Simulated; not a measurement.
# CoS4Mo2Rh3Cr3Ge3, PBE +U: a self-consistent calculation at fixed positions

Program: an electronic-structure code (development build), plane waves with its own PAW datasets. The cell is a stack of two films. It was generated, and needn't be a real material.

## Input

Lengths are in Å, energies in eV and positions fractional. Keys for the starting density, mixing and convergence are left out.

```yaml
crystal:
  lattice:
    - [6.531481, -0.001302, 0.004644]
    - [-0.400032, -3.417108, 0.023941]
    - [0.007775, -0.077335, 10.882623]
  atoms:
    - { symbol: Co, position: [0.186613, 0.211332, 0.247673], spin: 3.0 }
    - { symbol: S, position: [0.036571, 0.506826, 0.357904] }
    - { symbol: S, position: [0.330201, 0.670788, 0.07443] }
    - { symbol: S, position: [0.482382, 0.314483, 0.324871] }
    - { symbol: S, position: [0.863608, 0.009309, 0.119362] }
    - { symbol: Mo, position: [0.576911, 0.375808, 0.149593], spin: 2.0 }
    - { symbol: Mo, position: [0.724931, 0.033661, 0.308248], spin: 2.0 }
    - { symbol: Rh, position: [0.814785, 0.117888, 0.751651], spin: 1.0 }
    - { symbol: Rh, position: [0.395113, 0.024913, 0.588134], spin: 1.0 }
    - { symbol: Rh, position: [0.392839, 0.093756, 0.850648], spin: 1.0 }
    - { symbol: Cr, position: [0.157238, 0.508996, 0.726893], spin: 3.0 }
    - { symbol: Cr, position: [0.738336, 0.531525, 0.96412], spin: 3.0 }
    - { symbol: Cr, position: [0.735629, 0.624978, 0.515405], spin: 3.0 }
    - { symbol: Ge, position: [0.541437, 0.530561, 0.739381] }
    - { symbol: Ge, position: [0.038902, 0.03453, 0.568675] }
    - { symbol: Ge, position: [0.973834, 0.977311, 0.924219] }
kpoints:
  mp_grid: { grid: [3, 5, 2], shift: [0.5, 0.5, 0.5] }
magnetization:
  spin_polarized: true
scf:
  occupations: { method: fermi_dirac }
hamiltonian:
  pseudopotentials: { kind: paw }
  xc: pbe
  hubbard:
    projectors: atomic
    sites:
      - { species: Co, l: d, u_eff: 6.66 }
      - { species: Cr, l: d, u_eff: 4.54 }
      - { species: Mo, l: d, u_eff: 1.77 }
      - { species: Rh, l: d, u_eff: 2.75 }
basis:
  ecutwfc: 420
```

## Result

- Free energy: -60846.4846 eV per cell, -3802.9053 eV per atom (its zero depends on the PAW datasets)
- Energy extrapolated to zero smearing: -60846.3583 eV per cell
- Valence electrons: 204
- k-points at the start of the run: 15
- Spin: collinear

Electrons near each atom are the smooth valence density's integral over a sphere (radii in Å: Co 1.39, S 1.32, Mo 1.40, Rh 1.40, Cr 1.40, Ge 1.40). The spheres may overlap, only waves up to 11 Å⁻¹ are summed, and the values aren't ionic charges. The spin moments are the program's own, from other spheres that don't overlap.

| Atom | Electrons | Spin moment, μB |
|---|---|---|
| Co 1 | 17.20 | 1.51 |
| S 2 | 5.73 | -0.01 |
| S 3 | 5.51 | 0.01 |
| S 4 | 6.64 | 0.01 |
| S 5 | 5.81 | 0.00 |
| Mo 6 | 13.81 | -0.12 |
| Mo 7 | 13.65 | -0.19 |
| Rh 8 | 16.72 | 0.09 |
| Rh 9 | 16.40 | 0.16 |
| Rh 10 | 16.64 | 0.11 |
| Cr 11 | 13.47 | 3.63 |
| Cr 12 | 13.91 | 2.93 |
| Cr 13 | 13.23 | 3.60 |
| Ge 14 | 13.91 | -0.02 |
| Ge 15 | 13.23 | -0.06 |
| Ge 16 | 13.63 | -0.05 |

Long-wave Fourier components of the smooth valence density, as its integral over the cell times exp(-iG·r), in electrons:

| h k l | d, Å | Re | Im |
|---|---|---|---|
| 0 0 1 | 10.882 | -1.09 | 25.7 |
| 1 0 0 | 6.487 | -6.36 | 12.8 |
| 1 0 1 | 5.580 | -0.58 | 5.68 |
| 1 0 -1 | 5.565 | -4.82 | 7.66 |
| 0 0 2 | 5.441 | -26.4 | -4.10 |
| 1 0 2 | 4.175 | -0.62 | 22.7 |
| 1 0 -2 | 4.162 | 18.3 | 9.10 |
| 0 0 3 | 3.627 | -4.01 | 22.4 |
| 0 1 0 | 3.417 | 15.9 | -26.8 |
| 0 1 1 | 3.273 | -17.7 | 0.38 |
| 0 1 -1 | 3.247 | 2.25 | -8.42 |
| 2 0 0 | 3.244 | -7.68 | -2.30 |
| 1 -1 0 | 3.179 | 30.3 | -12.3 |
| 1 0 3 | 3.170 | 25.3 | 14.9 |

This state isn't known to be the ground state.
